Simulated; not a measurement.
# Sr2Se2H6, PBE with spin-orbit coupling: a self-consistent calculation at fixed positions

Program: an electronic-structure code (development build), plane waves with its own PAW datasets. The cell is a known structure type with other elements put in, at an estimated volume. It was generated, and needn't be a real material.

## Input

Lengths are in Å, energies in eV and positions fractional. Keys for the starting density, mixing and convergence are left out.

```yaml
crystal:
  lattice:
    - [6.513598, 0.0, 0.0]
    - [0.0, 5.427734, 0.0]
    - [-1.322151, 0.0, 4.21408]
  atoms:
    - { symbol: Sr, position: [0.7016, 0.25, 0.3473] }
    - { symbol: Sr, position: [0.2984, 0.75, 0.6527] }
    - { symbol: Se, position: [0.1566, 0.25, 0.0639] }
    - { symbol: Se, position: [0.8434, 0.75, 0.9361] }
    - { symbol: H, position: [0.1081, 0.25, 0.6735] }
    - { symbol: H, position: [0.8919, 0.75, 0.3265] }
    - { symbol: H, position: [0.3287, 0.4855, 0.1743] }
    - { symbol: H, position: [0.6713, 0.9855, 0.8257] }
    - { symbol: H, position: [0.6713, 0.5145, 0.8257] }
    - { symbol: H, position: [0.3287, 0.0145, 0.1743] }
kpoints:
  mp_grid: { grid: [3, 4, 4], shift: [0.0, 0.5, 0.0] }
magnetization:
  noncollinear: true
  spin_orbit: true
scf:
  occupations: { method: fermi_dirac }
hamiltonian:
  pseudopotentials: { kind: paw_fr }
  xc: pbe
basis:
  ecutwfc: 420
```

## Result

- Free energy: -18120.8100 eV per cell, -1812.0810 eV per atom (its zero depends on the PAW datasets)
- Energy extrapolated to zero smearing: -18120.7388 eV per cell
- Valence electrons: 58
- k-points at the start of the run: 14
- Spin: spinor wavefunctions, with every site's spin moment under 0.01 μB

Electrons near each atom are the smooth valence density's integral over a sphere (radii in Å: Sr 1.40, Se 1.40, H 0.66). The spheres may overlap, only waves up to 11 Å⁻¹ are summed, and the values aren't ionic charges.

| Atom | Electrons |
|---|---|
| Sr 1 | 8.03 |
| Sr 2 | 8.03 |
| Se 3 | 15.18 |
| Se 4 | 15.18 |
| H 5 | 0.63 |
| H 6 | 0.63 |
| H 7 | 0.65 |
| H 8 | 0.65 |
| H 9 | 0.65 |
| H 10 | 0.65 |

Long-wave Fourier components of the smooth valence density, as its integral over the cell times exp(-iG·r), in electrons:

| h k l | d, Å | Re | Im |
|---|---|---|---|
| 1 0 0 | 6.215 | 10.8 | 0.00 |
| 0 0 1 | 4.214 | 17.1 | 0.00 |
| 1 0 -1 | 4.105 | 14.2 | 0.00 |
| 1 1 0 | 4.088 | -10.5 | 0.00 |
| 1 -1 0 | 4.088 | 10.5 | 0.00 |
| 0 1 1 | 3.329 | -16.3 | 0.00 |
| 0 1 -1 | 3.329 | 16.3 | 0.00 |
| 1 1 -1 | 3.274 | -21.1 | 0.00 |
| 1 -1 -1 | 3.274 | 21.1 | 0.00 |
| 2 0 0 | 3.107 | -17.3 | 0.00 |
| 1 0 1 | 3.085 | 10.6 | 0.00 |
| 2 0 -1 | 2.960 | 4.64 | 0.00 |
| 0 2 0 | 2.714 | -27.2 | 0.00 |
| 2 1 0 | 2.697 | -24.3 | 0.00 |

This state isn't known to be the ground state.
